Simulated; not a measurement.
# OsO2K2Cl4, r2SCAN: a self-consistent calculation at fixed positions

Program: an electronic-structure code (development build), plane waves with its own PAW datasets. The cell is strained, with displaced atoms. It was generated, and needn't be a real material.

## Input

Lengths are in Å, energies in eV and positions fractional. Keys for the starting density, mixing and convergence are left out.

```yaml
crystal:
  lattice:
    - [-3.45449, 3.573199, 4.249408]
    - [3.519629, -3.635401, 4.351135]
    - [3.201014, 3.381924, -4.299099]
  atoms:
    - { symbol: Os, position: [0.999754, 0.999852, 0.992681] }
    - { symbol: O, position: [0.21319, 0.211824, 0.998808] }
    - { symbol: O, position: [0.783516, 0.786285, 0.995059] }
    - { symbol: K, position: [0.746525, 0.251337, 0.499209] }
    - { symbol: K, position: [0.255646, 0.756499, 0.508838] }
    - { symbol: Cl, position: [0.231865, 0.228479, 0.462195] }
    - { symbol: Cl, position: [0.231476, 0.772259, 0.004403] }
    - { symbol: Cl, position: [0.772433, 0.76891, 0.540628] }
    - { symbol: Cl, position: [0.768176, 0.223741, 0.991017] }
kpoints:
  mp_grid: { grid: [4, 4, 4], shift: [0.0, 0.5, 0.5] }
magnetization:
  spin_polarized: false
scf:
  occupations: { method: fermi_dirac, width: 0.1009 }
  lower_state_search: "off"
hamiltonian:
  pseudopotentials: { kind: paw }
  xc: r2scan
basis:
  ecutwfc: 500
```

## Result

- Free energy: -19960.2458 eV per cell, -2217.8051 eV per atom (its zero depends on the PAW datasets)
- Energy extrapolated to zero smearing: -19960.2421 eV per cell
- Valence electrons: 74
- k-points at the start of the run: 32
- Spin: not polarised

Electrons near each atom are the smooth valence density's integral over a sphere (radii in Å: Os 1.40, O 0.95, K 1.40, Cl 1.28). The spheres may overlap, only waves up to 11 Å⁻¹ are summed, and the values aren't ionic charges.

| Atom | Electrons |
|---|---|
| Os 1 | 15.92 |
| O 2 | 5.62 |
| O 3 | 5.57 |
| K 4 | 7.82 |
| K 5 | 7.81 |
| Cl 6 | 6.43 |
| Cl 7 | 6.34 |
| Cl 8 | 6.52 |
| Cl 9 | 6.35 |

Long-wave Fourier components of the smooth valence density, as the integral over the cell of the density times exp(-iG·r), in electrons:

| h k l | d, Å | Re | Im |
|---|---|---|---|
| 0 1 -1 | 5.437 | 18.4 | -0.54 |
| 1 0 0 | 5.365 | 17.6 | 0.03 |
| 0 1 0 | 5.326 | 18.8 | 0.07 |
| 1 0 -1 | 5.251 | 18.3 | -0.58 |
| 1 -1 0 | 5.011 | 9.94 | -0.31 |
| 0 0 1 | 4.654 | 9.62 | 1.35 |
| 1 1 -1 | 4.300 | 9.57 | -0.37 |
| 1 -1 1 | 3.470 | 14.6 | 0.84 |
| 1 -1 -1 | 3.353 | 14.7 | 0.20 |
| 0 2 -1 | 3.297 | 12.5 | -0.51 |
| 2 0 -1 | 3.230 | 12.1 | -0.34 |
| 1 1 0 | 3.160 | 11.8 | -0.29 |
| 1 1 -2 | 3.156 | 11.8 | -0.67 |
| 1 -2 1 | 3.001 | 9.03 | 0.42 |

This state isn't known to be the ground state.
